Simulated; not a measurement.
# Zr2Cd4, a composed functional: a self-consistent calculation at fixed positions

Program: an electronic-structure code (development build), plane waves with its own PAW datasets. The cell is a known structure type with other elements put in, at an estimated volume, with no exact symmetry. It was generated, and needn't be a real material.

## Input

Lengths are in Å, energies in eV and positions fractional. Keys for the starting density, mixing and convergence are left out.

```yaml
crystal:
  lattice:
    - [-0.0068557, 5.31859798, 0.01106396]
    - [6.55732597, -2.66775428, -0.0072295]
    - [2.83928094, -0.01627334, -6.04122493]
  atoms:
    - { symbol: Zr, position: [0.850853, 0.643407, 0.595929] }
    - { symbol: Zr, position: [0.111365, 0.35433, 0.372114] }
    - { symbol: Cd, position: [0.11027, 0.312007, 0.898178] }
    - { symbol: Cd, position: [0.847125, 0.709111, 0.103481] }
    - { symbol: Cd, position: [0.537289, 0.032347, 0.74437] }
    - { symbol: Cd, position: [0.460042, 0.970167, 0.256555] }
kpoints:
  mp_grid: { grid: [2, 2, 2], shift: [0, 0, 0] }
magnetization:
  spin_polarized: false
scf:
  occupations: { method: fermi_dirac, width: 0.0636 }
hamiltonian:
  pseudopotentials: { kind: paw }
  xc:
    exchange: pbe
    correlation: pbe
    exx: { coeff: 0.357, omega: 0.26 }
basis:
  ecutwfc: 420
```

## Result

The hybrid ran on the mesh above. Its free energy and density were then corrected to a 4×3×3 mesh, by adding the change that a PBE run showed between the two meshes.

- Free energy: -41407.8158 eV per cell, -6901.3026 eV per atom (its zero depends on the PAW datasets)
- Valence electrons: 104
- k-points at the start of the run: 8
- Spin: not polarised

Electrons near each atom are the smooth valence density's integral over a sphere (radii in Å: Zr 1.40, Cd 1.40). The spheres may overlap, only waves up to 11 Å⁻¹ are summed, and the values aren't ionic charges.

| Atom | Electrons |
|---|---|
| Zr 1 | 9.53 |
| Zr 2 | 9.53 |
| Cd 3 | 18.59 |
| Cd 4 | 18.59 |
| Cd 5 | 18.52 |
| Cd 6 | 18.52 |

Long-wave Fourier components of the smooth valence density, as its integral over the cell times exp(-iG·r), in electrons:

| h k l | d, Å | Re | Im |
|---|---|---|---|
| 0 0 1 | 6.040 | 12.5 | -1.66 |
| 0 1 0 | 5.931 | 11.8 | 0.38 |
| 0 1 1 | 5.583 | 15.9 | -0.95 |
| 1 -1 0 | 4.854 | -15.2 | 3.00 |
| 1 0 0 | 4.852 | 1.73 | 4.20 |
| 1 -1 -1 | 4.163 | 19.7 | 5.92 |
| 1 0 1 | 4.143 | 9.65 | 0.60 |
| 0 1 -1 | 3.545 | -18.1 | 0.26 |
| 1 0 -1 | 3.503 | 10.3 | 0.45 |
| 1 -1 1 | 3.492 | 2.41 | 0.63 |
| 0 1 2 | 3.323 | 3.12 | 0.32 |
| 1 -2 -1 | 3.319 | -9.61 | -5.31 |
| 1 1 1 | 3.308 | -16.3 | 1.17 |
| 0 2 1 | 3.268 | -8.54 | 4.92 |

This state isn't known to be the ground state.
